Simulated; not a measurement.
# Si2Ni2Pr, a composed functional: a self-consistent calculation at fixed positions

Program: an electronic-structure code (development build), plane waves with its own PAW datasets. The cell is strained, with displaced atoms. It was generated, and needn't be a real material.

## Input

Lengths are in Å, energies in eV and positions fractional. Keys for the starting density, mixing and convergence are left out.

```yaml
crystal:
  lattice:
    - [0.00869, 4.001438, -0.01237]
    - [3.978365, 0.00869, 0.009749]
    - [1.981933, 2.019776, -4.74933]
  atoms:
    - { symbol: Si, position: [0.380373, 0.33513, 0.267248] }
    - { symbol: Si, position: [0.632288, 0.594451, 0.745288] }
    - { symbol: Ni, position: [0.230777, 0.785355, 0.483088] }
    - { symbol: Ni, position: [0.777764, 0.278999, 0.469564] }
    - { symbol: Pr, position: [0.999491, 0.016906, 0.012071] }
kpoints:
  mp_grid: { grid: [5, 5, 4], shift: [0.5, 0.0, 0.5] }
magnetization:
  spin_polarized: false
scf:
  occupations: { method: fermi_dirac, width: 0.0332 }
  lower_state_search: "off"
hamiltonian:
  pseudopotentials: { kind: paw }
  xc: { exchange: rpw86, correlation: none }
basis:
  ecutwfc: 420
```

## Result

- Free energy: -19831.3742 eV per cell, -3966.2748 eV per atom (its zero depends on the PAW datasets)
- Energy extrapolated to zero smearing: -19831.3576 eV per cell
- Valence electrons: 57
- k-points at the start of the run: 50
- Spin: not polarised

Electrons near each atom are the smooth valence density's integral over a sphere (radii in Å: Si 1.40, Ni 1.38, Pr 1.40). The spheres may overlap, only waves up to 11 Å⁻¹ are summed, and the values aren't ionic charges.

| Atom | Electrons |
|---|---|
| Si 1 | 4.19 |
| Si 2 | 3.77 |
| Ni 3 | 18.13 |
| Ni 4 | 18.11 |
| Pr 5 | 10.52 |

Long-wave Fourier components of the smooth valence density, as its integral over the cell times exp(-iG·r), in electrons:

| h k l | d, Å | Re | Im |
|---|---|---|---|
| 0 0 1 | 4.748 | -22.9 | -5.42 |
| 1 0 1 | 3.696 | 1.72 | -0.72 |
| 1 0 0 | 3.679 | 9.06 | 0.01 |
| 0 1 0 | 3.676 | 5.33 | -1.46 |
| 0 1 1 | 3.663 | 2.79 | -1.68 |
| 1 1 1 | 2.827 | -19.5 | 1.54 |
| 1 -1 0 | 2.815 | -18.9 | -4.57 |
| 1 0 2 | 2.490 | 6.41 | -0.31 |
| 0 1 -1 | 2.483 | 5.37 | -0.08 |
| 1 0 -1 | 2.475 | 0.27 | 1.13 |
| 0 1 2 | 2.471 | 7.26 | -0.64 |
| 1 1 2 | 2.430 | 27.8 | 0.66 |
| 1 -1 1 | 2.430 | 26.5 | 7.85 |
| 1 1 0 | 2.428 | 27.2 | -5.86 |

This state isn't known to be the ground state.
